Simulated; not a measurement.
# Tl2Zr2As2S10, r2SCAN: a self-consistent calculation at fixed positions

Program: an electronic-structure code (development build), plane waves with its own PAW datasets. The cell is a known structure type with other elements put in, at an estimated volume. It was generated, and needn't be a real material.

## Input

Lengths are in Å, energies in eV and positions fractional. Keys for the starting density, mixing and convergence are left out.

```yaml
crystal:
  lattice:
    - [6.344161, 0.0, 0.0]
    - [-0.241023, 7.167251, 0.0]
    - [-1.218888, -2.609907, 8.716457]
  atoms:
    - { symbol: Tl, position: [0.27458, 0.31594, 0.5471] }
    - { symbol: Tl, position: [0.72542, 0.68406, 0.4529] }
    - { symbol: Zr, position: [0.5022, 0.2762, 0.0009] }
    - { symbol: Zr, position: [0.4978, 0.7238, 0.9991] }
    - { symbol: As, position: [0.723, 0.1032, 0.2715] }
    - { symbol: As, position: [0.277, 0.8968, 0.7285] }
    - { symbol: S, position: [0.3971, 0.0609, 0.1752] }
    - { symbol: S, position: [0.6029, 0.9391, 0.8248] }
    - { symbol: S, position: [0.333, 0.5428, 0.1337] }
    - { symbol: S, position: [0.667, 0.4572, 0.8663] }
    - { symbol: S, position: [0.8451, 0.3081, 0.1759] }
    - { symbol: S, position: [0.1549, 0.6919, 0.8241] }
    - { symbol: S, position: [0.1579, 0.1655, 0.8291] }
    - { symbol: S, position: [0.8421, 0.8345, 0.1709] }
    - { symbol: S, position: [0.7732, 0.185, 0.5029] }
    - { symbol: S, position: [0.2268, 0.815, 0.4971] }
kpoints:
  mp_grid: { grid: [3, 3, 2], shift: [0.0, 0.0, 0.0] }
magnetization:
  spin_polarized: false
scf:
  occupations: { method: methfessel_paxton, width: 0.022 }
  lower_state_search: "off"
hamiltonian:
  pseudopotentials: { kind: paw }
  xc: r2scan
basis:
  ecutwfc: 500
```

## Result

- Free energy: -50105.9578 eV per cell, -3131.6224 eV per atom (its zero depends on the PAW datasets)
- Energy extrapolated to zero smearing: -50105.9578 eV per cell
- Valence electrons: 140
- k-points at the start of the run: 10
- Spin: not polarised

Electrons near each atom are the smooth valence density's integral over a sphere (radii in Å: Tl 1.40, Zr 1.40, As 1.40, S 1.32). The spheres may overlap, only waves up to 11 Å⁻¹ are summed, and the values aren't ionic charges.

| Atom | Electrons |
|---|---|
| Tl 1 | 11.11 |
| Tl 2 | 11.11 |
| Zr 3 | 10.28 |
| Zr 4 | 10.28 |
| As 5 | 15.16 |
| As 6 | 15.16 |
| S 7 | 5.56 |
| S 8 | 5.56 |
| S 9 | 5.53 |
| S 10 | 5.53 |
| S 11 | 5.54 |
| S 12 | 5.54 |
| S 13 | 5.52 |
| S 14 | 5.52 |
| S 15 | 5.48 |
| S 16 | 5.48 |

Long-wave Fourier components of the smooth valence density, as its integral over the cell times exp(-iG·r), in electrons:

| h k l | d, Å | Re | Im |
|---|---|---|---|
| 0 0 1 | 8.716 | 6.51 | 0.00 |
| 0 1 0 | 6.866 | 14.5 | 0.00 |
| 0 1 -1 | 6.351 | 9.00 | 0.00 |
| 1 0 0 | 6.271 | -27.9 | 0.00 |
| 1 0 -1 | 5.490 | -51.7 | 0.00 |
| 1 -1 0 | 4.812 | -5.98 | 0.00 |
| 0 1 1 | 4.769 | -14.1 | 0.00 |
| 1 0 1 | 4.766 | 15.4 | 0.00 |
| 1 1 -1 | 4.552 | -11.9 | 0.00 |
| 1 1 0 | 4.468 | 5.39 | 0.00 |
| 1 -1 1 | 4.377 | 10.2 | 0.00 |
| 0 0 2 | 4.358 | 2.06 | 0.00 |
| 0 1 -2 | 4.276 | -21.3 | 0.00 |
| 1 -1 -1 | 4.065 | -20.5 | 0.00 |

This state isn't known to be the ground state.
